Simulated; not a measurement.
# CsBr, BLYP: a self-consistent calculation at fixed positions

Program: an electronic-structure code (development build), plane waves with its own PAW datasets. The cell is a known structure type with other elements put in, at an estimated volume. It was generated, and needn't be a real material.

## Input

Lengths are in Å, energies in eV and positions fractional. Keys for the starting density, mixing and convergence are left out.

```yaml
crystal:
  lattice:
    - [0.0, 3.598481, 3.598481]
    - [3.598481, 0.0, 3.598481]
    - [3.598481, 3.598481, 0.0]
  atoms:
    - { symbol: Cs, position: [0.0, 0.0, 0.0] }
    - { symbol: Br, position: [0.5, 0.5, 0.5] }
kpoints:
  mp_grid: { grid: [4, 4, 4], shift: [0.0, 0.0, 0.0] }
magnetization:
  spin_polarized: false
scf:
  occupations: { method: fermi_dirac, width: 0.0145 }
  lower_state_search: "off"
hamiltonian:
  pseudopotentials: { kind: paw }
  xc: blyp
basis:
  ecutwfc: 420
```

## Result

- Free energy: -8487.8899 eV per cell, -4243.9450 eV per atom (its zero depends on the PAW datasets)
- Energy extrapolated to zero smearing: -8487.8899 eV per cell
- Valence electrons: 16
- k-points at the start of the run: 8
- Spin: not polarised

Electrons near each atom are the smooth valence density's integral over a sphere (radii in Å: Cs 1.40, Br 1.40). The spheres may overlap, only waves up to 11 Å⁻¹ are summed, and the values aren't ionic charges.

| Atom | Electrons |
|---|---|
| Cs 1 | 6.69 |
| Br 2 | 6.10 |

Long-wave Fourier components of the smooth valence density, as its integral over the cell times exp(-iG·r), in electrons:

| h k l | d, Å | Re | Im |
|---|---|---|---|
| 1 1 1 | 4.155 | 0.31 | 0.00 |
| 0 0 1 | 4.155 | 0.31 | 0.00 |
| 0 1 0 | 4.155 | 0.31 | 0.00 |
| 1 0 0 | 4.155 | 0.31 | 0.00 |
| 0 1 1 | 3.599 | 8.01 | 0.00 |
| 1 0 1 | 3.599 | 8.01 | 0.00 |
| 1 1 0 | 3.599 | 8.01 | 0.00 |
| 1 1 2 | 2.545 | 3.92 | 0.00 |
| 1 2 1 | 2.545 | 3.92 | 0.00 |
| 1 -1 0 | 2.545 | 3.92 | 0.00 |
| 2 1 1 | 2.545 | 3.92 | 0.00 |
| 0 1 -1 | 2.545 | 3.92 | 0.00 |
| 1 0 -1 | 2.545 | 3.92 | 0.00 |
| 1 2 2 | 2.170 | -0.05 | 0.00 |

This state isn't known to be the ground state.
